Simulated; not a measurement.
# F6Rb2Th, a composed functional: a self-consistent calculation at fixed positions

Program: an electronic-structure code (development build), plane waves with its own PAW datasets. The cell is strained, with displaced atoms. It was generated, and needn't be a real material.

## Input

Lengths are in Å, energies in eV and positions fractional. Keys for the starting density, mixing and convergence are left out.

```yaml
crystal:
  lattice:
    - [3.381965, 5.873904, -0.016537]
    - [-3.409592, 5.889854, -0.017969]
    - [0.000801, -0.011139, 3.791941]
  atoms:
    - { symbol: F, position: [0.220816, 0.7813, 0.478957] }
    - { symbol: F, position: [0.764738, 0.027978, 0.522455] }
    - { symbol: F, position: [0.002428, 0.210575, 0.49495] }
    - { symbol: Rb, position: [0.357694, 0.316125, 0.499692] }
    - { symbol: Rb, position: [0.676344, 0.654576, 0.48126] }
    - { symbol: F, position: [0.647777, 0.349638, 0.016735] }
    - { symbol: F, position: [0.361385, 0.007712, 0.985601] }
    - { symbol: F, position: [0.006018, 0.638535, 0.01471] }
    - { symbol: Th, position: [0.017863, 0.990464, 0.029297] }
kpoints:
  mp_grid: { grid: [2, 2, 3], shift: [0, 0, 0] }
magnetization:
  spin_polarized: false
scf:
  occupations: { method: fermi_dirac }
hamiltonian:
  pseudopotentials: { kind: paw }
  xc: { exchange: pbe, correlation: pbe, exx: { coeff: 0.291 } }
basis:
  ecutwfc: 420
```

## Result

The hybrid ran on the mesh above. Its free energy and density were then corrected to a 3×3×5 mesh, by adding the change that a PBE run showed between the two meshes.

- Free energy: -24637.3595 eV per cell, -2737.4844 eV per atom (its zero depends on the PAW datasets)
- Valence electrons: 72
- k-points at the start of the run: 8
- Spin: not polarised

Electrons near each atom are the smooth valence density's integral over a sphere (radii in Å: F 0.96, Rb 1.40, Th 1.40). The spheres may overlap, only waves up to 11 Å⁻¹ are summed, and the values aren't ionic charges.

| Atom | Electrons |
|---|---|
| F 1 | 6.81 |
| F 2 | 6.78 |
| F 3 | 6.80 |
| Rb 4 | 7.51 |
| Rb 5 | 7.49 |
| F 6 | 6.74 |
| F 7 | 6.74 |
| F 8 | 6.73 |
| Th 9 | 8.37 |

Long-wave Fourier components of the smooth valence density, as its integral over the cell times exp(-iG·r), in electrons:

| h k l | d, Å | Re | Im |
|---|---|---|---|
| 0 1 0 | 5.894 | 9.40 | -1.92 |
| 1 1 0 | 5.882 | 9.56 | 0.06 |
| 1 0 0 | 5.870 | 7.51 | -0.10 |
| 0 0 1 | 3.792 | -5.27 | -2.46 |
| 1 2 0 | 3.403 | 4.14 | -5.79 |
| 1 -1 0 | 3.396 | 0.44 | -8.19 |
| 2 1 0 | 3.389 | 3.20 | 4.09 |
| 1 1 -1 | 3.196 | -1.06 | 2.01 |
| 0 1 -1 | 3.194 | -2.02 | -0.22 |
| 1 0 -1 | 3.189 | 0.63 | 0.33 |
| 0 1 1 | 3.184 | 0.21 | 2.48 |
| 1 0 1 | 3.181 | -0.04 | -2.24 |
| 1 1 1 | 3.179 | -2.42 | -1.47 |
| 0 2 0 | 2.947 | -2.46 | -3.43 |

This state isn't known to be the ground state.
